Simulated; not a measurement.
# Cr2S4K4, a composed functional: a self-consistent calculation at fixed positions

Program: an electronic-structure code (development build), plane waves with its own PAW datasets. The cell is a known structure type with other elements put in, at an estimated volume. It was generated, and needn't be a real material.

## Input

Lengths are in Å, energies in eV and positions fractional. Keys for the starting density, mixing and convergence are left out.

```yaml
crystal:
  lattice:
    - [0.0, 0.0, 6.19138226]
    - [6.94589106, 0.0, 0.0]
    - [3.47294503, 6.33066087, -3.09569063]
  atoms:
    - { symbol: Cr, position: [0.25, 0.0, 0.0] }
    - { symbol: Cr, position: [0.75, 0.0, 0.0] }
    - { symbol: S, position: [0.8965, 0.2988, 0.793] }
    - { symbol: S, position: [0.1035, 0.7012, 0.207] }
    - { symbol: S, position: [0.6035, 0.0918, 0.207] }
    - { symbol: S, position: [0.3965, 0.9082, 0.793] }
    - { symbol: K, position: [0.1478, 0.1972, 0.2956] }
    - { symbol: K, position: [0.8522, 0.8028, 0.7044] }
    - { symbol: K, position: [0.3522, 0.4928, 0.7044] }
    - { symbol: K, position: [0.6478, 0.5072, 0.2956] }
kpoints:
  mp_grid: { grid: [3, 3, 3], shift: [0.0, 0.0, 0.0] }
magnetization:
  spin_polarized: false
scf:
  occupations: { method: fermi_dirac, width: 0.0668 }
  lower_state_search: "off"
hamiltonian:
  pseudopotentials: { kind: paw }
  xc: { exchange: r2scan, correlation: pbe }
basis:
  ecutwfc: 500
```

## Result

- Free energy: -16565.5826 eV per cell, -1656.5583 eV per atom (its zero depends on the PAW datasets)
- Energy extrapolated to zero smearing: -16565.4731 eV per cell
- Valence electrons: 88
- k-points at the start of the run: 8
- Spin: not polarised

Electrons near each atom are the smooth valence density's integral over a sphere (radii in Å: Cr 1.40, S 1.32, K 1.40). The spheres may overlap, only waves up to 11 Å⁻¹ are summed, and the values aren't ionic charges.

| Atom | Electrons |
|---|---|
| Cr 1 | 13.17 |
| Cr 2 | 13.17 |
| S 3 | 5.37 |
| S 4 | 5.37 |
| S 5 | 5.37 |
| S 6 | 5.37 |
| K 7 | 7.84 |
| K 8 | 7.84 |
| K 9 | 7.84 |
| K 10 | 7.84 |

Long-wave Fourier components of the smooth valence density, as its integral over the cell times exp(-iG·r), in electrons:

| h k l | d, Å | Re | Im |
|---|---|---|---|
| 0 0 1 | 6.331 | 22.2 | 0.00 |
| 0 1 0 | 6.090 | 20.3 | 0.00 |
| 0 1 1 | 6.090 | 20.3 | 0.00 |
| 1 1 1 | 3.733 | -5.59 | 0.00 |
| 1 -1 0 | 3.733 | 5.59 | 0.00 |
| 1 1 -1 | 3.733 | 5.59 | 0.00 |
| 1 -1 -2 | 3.733 | -5.59 | 0.00 |
| 0 1 2 | 3.607 | 31.1 | 0.00 |
| 0 1 -1 | 3.607 | 31.1 | 0.00 |
| 0 2 1 | 3.473 | 1.48 | 0.00 |
| 0 0 2 | 3.165 | -8.51 | 0.00 |
| 2 0 -1 | 3.096 | 13.0 | 0.00 |
| 0 2 0 | 3.045 | 18.6 | 0.00 |
| 0 2 2 | 3.045 | 18.6 | 0.00 |

This state isn't known to be the ground state.
